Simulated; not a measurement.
# Li4Ru4B4, PBE: a self-consistent calculation at fixed positions

Program: an electronic-structure code (development build), plane waves with its own PAW datasets. The cell is a known structure type with other elements put in, then strained and with its atoms displaced. It was generated, and needn't be a real material.

## Input

Lengths are in Å, energies in eV and positions fractional. Keys for the starting density, mixing and convergence are left out.

```yaml
crystal:
  lattice:
    - [0.003981, 4.548014, 2.902632]
    - [-0.056651, -4.640343, 3.040823]
    - [5.347462, 0.080825, -3.016793]
  atoms:
    - { symbol: Li, position: [0.511277, 0.510805, 0.002406] }
    - { symbol: Li, position: [0.000294, 0.498919, 0.495063] }
    - { symbol: Li, position: [0.998576, 0.488981, 0.992272] }
    - { symbol: Li, position: [0.007808, 0.996785, 0.508329] }
    - { symbol: Ru, position: [0.500129, 0.243426, 0.505761] }
    - { symbol: Ru, position: [0.238014, 0.985311, 0.980492] }
    - { symbol: Ru, position: [0.489187, 0.73866, 0.47687] }
    - { symbol: Ru, position: [0.764371, 0.012804, 0.022986] }
    - { symbol: B, position: [0.204623, 0.306292, 0.260564] }
    - { symbol: B, position: [0.553434, 0.958871, 0.260373] }
    - { symbol: B, position: [0.801352, 0.694695, 0.748565] }
    - { symbol: B, position: [0.446574, 0.046078, 0.753301] }
kpoints:
  mp_grid: { grid: [4, 4, 4], shift: [0.5, 0.0, 0.5] }
magnetization:
  spin_polarized: false
scf:
  occupations: { method: fermi_dirac }
  lower_state_search: "off"
hamiltonian:
  pseudopotentials: { kind: paw }
  xc: pbe
basis:
  ecutwfc: 420
```

## Result

- Free energy: -24959.2887 eV per cell, -2079.9407 eV per atom (its zero depends on the PAW datasets)
- Energy extrapolated to zero smearing: -24959.1823 eV per cell
- Valence electrons: 88
- k-points at the start of the run: 32
- Spin: not polarised

Electrons near each atom are the smooth valence density's integral over a sphere (radii in Å: Li 1.40, Ru 1.40, B 1.15). The spheres may overlap, only waves up to 11 Å⁻¹ are summed, and the values aren't ionic charges.

| Atom | Electrons |
|---|---|
| Li 1 | 2.96 |
| Li 2 | 3.09 |
| Li 3 | 2.98 |
| Li 4 | 3.06 |
| Ru 5 | 15.62 |
| Ru 6 | 15.63 |
| Ru 7 | 15.59 |
| Ru 8 | 15.58 |
| B 9 | 3.27 |
| B 10 | 3.26 |
| B 11 | 3.14 |
| B 12 | 3.13 |

Long-wave Fourier components of the smooth valence density, as its integral over the cell times exp(-iG·r), in electrons:

| h k l | d, Å | Re | Im |
|---|---|---|---|
| 0 0 1 | 5.320 | -0.40 | -1.62 |
| 0 1 -1 | 4.607 | 21.8 | 0.34 |
| 1 -1 0 | 4.592 | -0.72 | -0.10 |
| 0 1 0 | 4.531 | 23.0 | 0.10 |
| 1 0 -1 | 4.479 | 22.0 | -0.44 |
| 1 0 0 | 4.454 | -21.2 | -0.82 |
| 1 -1 1 | 3.498 | 9.49 | 0.16 |
| 1 -1 -1 | 3.455 | -8.73 | 0.20 |
| 1 1 -1 | 2.970 | 1.32 | -0.37 |
| 0 1 -2 | 2.934 | 16.1 | 0.65 |
| 1 0 -2 | 2.887 | -16.6 | 1.45 |
| 0 1 1 | 2.875 | 14.6 | 0.25 |
| 1 0 1 | 2.867 | 17.0 | 2.05 |
| 1 -2 1 | 2.680 | -16.9 | 0.34 |

This state isn't known to be the ground state.
